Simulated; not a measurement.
# Ge8Zr4, PBE: a self-consistent calculation at fixed positions

Program: an electronic-structure code (development build), plane waves with its own PAW datasets. The cell is strained, with displaced atoms. It was generated, and needn't be a real material.

## Input

Lengths are in Å, energies in eV and positions fractional. Keys for the starting density, mixing and convergence are left out.

```yaml
crystal:
  lattice:
    - [3.882272, 0.014434, 0.021157]
    - [1.912616, -7.559192, 0.122405]
    - [-0.041994, 0.112329, -7.535593]
  atoms:
    - { symbol: Ge, position: [0.761741, 0.500882, 0.379971] }
    - { symbol: Ge, position: [0.75003, 0.50095, 0.869531] }
    - { symbol: Ge, position: [0.248817, 0.496788, 0.124741] }
    - { symbol: Ge, position: [0.245633, 0.500152, 0.629024] }
    - { symbol: Zr, position: [0.106655, 0.781913, 0.379346] }
    - { symbol: Zr, position: [0.109975, 0.78584, 0.874377] }
    - { symbol: Zr, position: [0.891304, 0.208722, 0.124927] }
    - { symbol: Zr, position: [0.895438, 0.208137, 0.623055] }
    - { symbol: Ge, position: [0.448175, 0.120924, 0.37753] }
    - { symbol: Ge, position: [0.434479, 0.120372, 0.873401] }
    - { symbol: Ge, position: [0.549644, 0.886312, 0.12274] }
    - { symbol: Ge, position: [0.561918, 0.885925, 0.626374] }
kpoints:
  mp_grid: { grid: [5, 3, 3], shift: [0.0, 0.5, 0.0] }
magnetization:
  spin_polarized: false
scf:
  occupations: { method: fermi_dirac }
  lower_state_search: "off"
hamiltonian:
  pseudopotentials: { kind: paw }
  xc: pbe
basis:
  ecutwfc: 420
```

## Result

- Free energy: -51102.4005 eV per cell, -4258.5334 eV per atom (its zero depends on the PAW datasets)
- Energy extrapolated to zero smearing: -51102.3453 eV per cell
- Valence electrons: 160
- k-points at the start of the run: 23
- Spin: not polarised

Electrons near each atom are the smooth valence density's integral over a sphere (radii in Å: Ge 1.40, Zr 1.40). The spheres may overlap, only waves up to 11 Å⁻¹ are summed, and the values aren't ionic charges.

| Atom | Electrons |
|---|---|
| Ge 1 | 13.05 |
| Ge 2 | 13.06 |
| Ge 3 | 13.02 |
| Ge 4 | 13.10 |
| Zr 5 | 10.06 |
| Zr 6 | 10.08 |
| Zr 7 | 10.08 |
| Zr 8 | 10.12 |
| Ge 9 | 13.15 |
| Ge 10 | 13.15 |
| Ge 11 | 13.14 |
| Ge 12 | 13.17 |

Long-wave Fourier components of the smooth valence density, as its integral over the cell times exp(-iG·r), in electrons:

| h k l | d, Å | Re | Im |
|---|---|---|---|
| 0 1 0 | 7.564 | -3.68 | -0.68 |
| 0 0 1 | 7.533 | -0.70 | 1.44 |
| 0 1 -1 | 5.419 | 0.89 | 0.21 |
| 0 1 1 | 5.260 | -0.03 | -0.32 |
| 0 2 0 | 3.782 | 20.9 | -1.31 |
| 1 0 0 | 3.767 | -16.1 | -0.51 |
| 0 0 2 | 3.766 | 0.21 | -0.05 |
| 1 1 0 | 3.753 | -18.3 | 0.95 |
| 0 2 -1 | 3.421 | 0.03 | 0.14 |
| 0 1 -2 | 3.412 | -0.37 | 1.36 |
| 1 1 -1 | 3.384 | 0.03 | -0.64 |
| 1 0 -1 | 3.374 | -1.02 | -1.39 |
| 1 0 1 | 3.365 | -0.87 | -1.77 |
| 0 2 1 | 3.340 | 0.14 | 1.60 |

This state isn't known to be the ground state.
